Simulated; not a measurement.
# Zn4Br8, PBE: a self-consistent calculation at fixed positions

Program: an electronic-structure code (development build), plane waves with its own PAW datasets. The cell is a known structure type with other elements put in, then strained and with its atoms displaced. It was generated, and needn't be a real material.

## Input

Lengths are in Å, energies in eV and positions fractional. Keys for the starting density, mixing and convergence are left out.

```yaml
crystal:
  lattice:
    - [7.474283, -0.0048, -0.011784]
    - [-0.002885, 4.508946, -0.003222]
    - [-0.014108, -0.006418, 9.028021]
  atoms:
    - { symbol: Zn, position: [0.204797, 0.228253, 0.091107] }
    - { symbol: Zn, position: [0.265105, 0.760459, 0.583824] }
    - { symbol: Zn, position: [0.784676, 0.176922, 0.432501] }
    - { symbol: Zn, position: [0.7843, 0.700609, 0.877115] }
    - { symbol: Br, position: [0.174989, 0.265839, 0.458576] }
    - { symbol: Br, position: [0.370283, 0.737963, 0.92343] }
    - { symbol: Br, position: [0.615538, 0.290826, 0.082297] }
    - { symbol: Br, position: [0.864829, 0.793375, 0.574559] }
    - { symbol: Br, position: [0.058169, 0.165354, 0.799015] }
    - { symbol: Br, position: [0.481108, 0.799704, 0.320147] }
    - { symbol: Br, position: [0.485148, 0.288518, 0.672439] }
    - { symbol: Br, position: [0.97204, 0.775469, 0.164796] }
kpoints:
  mp_grid: { grid: [3, 4, 2], shift: [0.5, 0.5, 0.5] }
magnetization:
  spin_polarized: false
scf:
  occupations: { method: fermi_dirac }
  lower_state_search: "off"
hamiltonian:
  pseudopotentials: { kind: paw }
  xc: pbe
basis:
  ecutwfc: 420
```

## Result

- Free energy: -35543.4979 eV per cell, -2961.9582 eV per atom (its zero depends on the PAW datasets)
- Energy extrapolated to zero smearing: -35543.4768 eV per cell
- Valence electrons: 104
- k-points at the start of the run: 12
- Spin: not polarised

Electrons near each atom are the smooth valence density's integral over a sphere (radii in Å: Zn 1.40, Br 1.40). The spheres may overlap, only waves up to 11 Å⁻¹ are summed, and the values aren't ionic charges.

| Atom | Electrons |
|---|---|
| Zn 1 | 10.62 |
| Zn 2 | 10.79 |
| Zn 3 | 10.89 |
| Zn 4 | 10.60 |
| Br 5 | 6.07 |
| Br 6 | 6.01 |
| Br 7 | 5.95 |
| Br 8 | 6.15 |
| Br 9 | 6.02 |
| Br 10 | 5.98 |
| Br 11 | 6.02 |
| Br 12 | 5.96 |

Long-wave Fourier components of the smooth valence density, as its integral over the cell times exp(-iG·r), in electrons:

| h k l | d, Å | Re | Im |
|---|---|---|---|
| 0 0 1 | 9.028 | -3.58 | 4.26 |
| 1 0 0 | 7.474 | 4.23 | -3.69 |
| 1 0 -1 | 5.766 | -0.40 | -0.51 |
| 1 0 1 | 5.748 | -0.40 | -0.14 |
| 0 0 2 | 4.514 | 16.0 | -3.55 |
| 0 1 0 | 4.509 | 6.12 | 1.12 |
| 0 1 -1 | 4.036 | 5.63 | 3.76 |
| 0 1 1 | 4.032 | -18.2 | -3.77 |
| 1 0 -2 | 3.869 | 23.4 | -2.19 |
| 1 -1 0 | 3.863 | 7.36 | 1.20 |
| 1 0 2 | 3.859 | -19.6 | -2.41 |
| 1 1 0 | 3.859 | 1.57 | -2.28 |
| 2 0 0 | 3.737 | -21.6 | 5.59 |
| 1 -1 -1 | 3.552 | 13.8 | -12.9 |

This state isn't known to be the ground state.
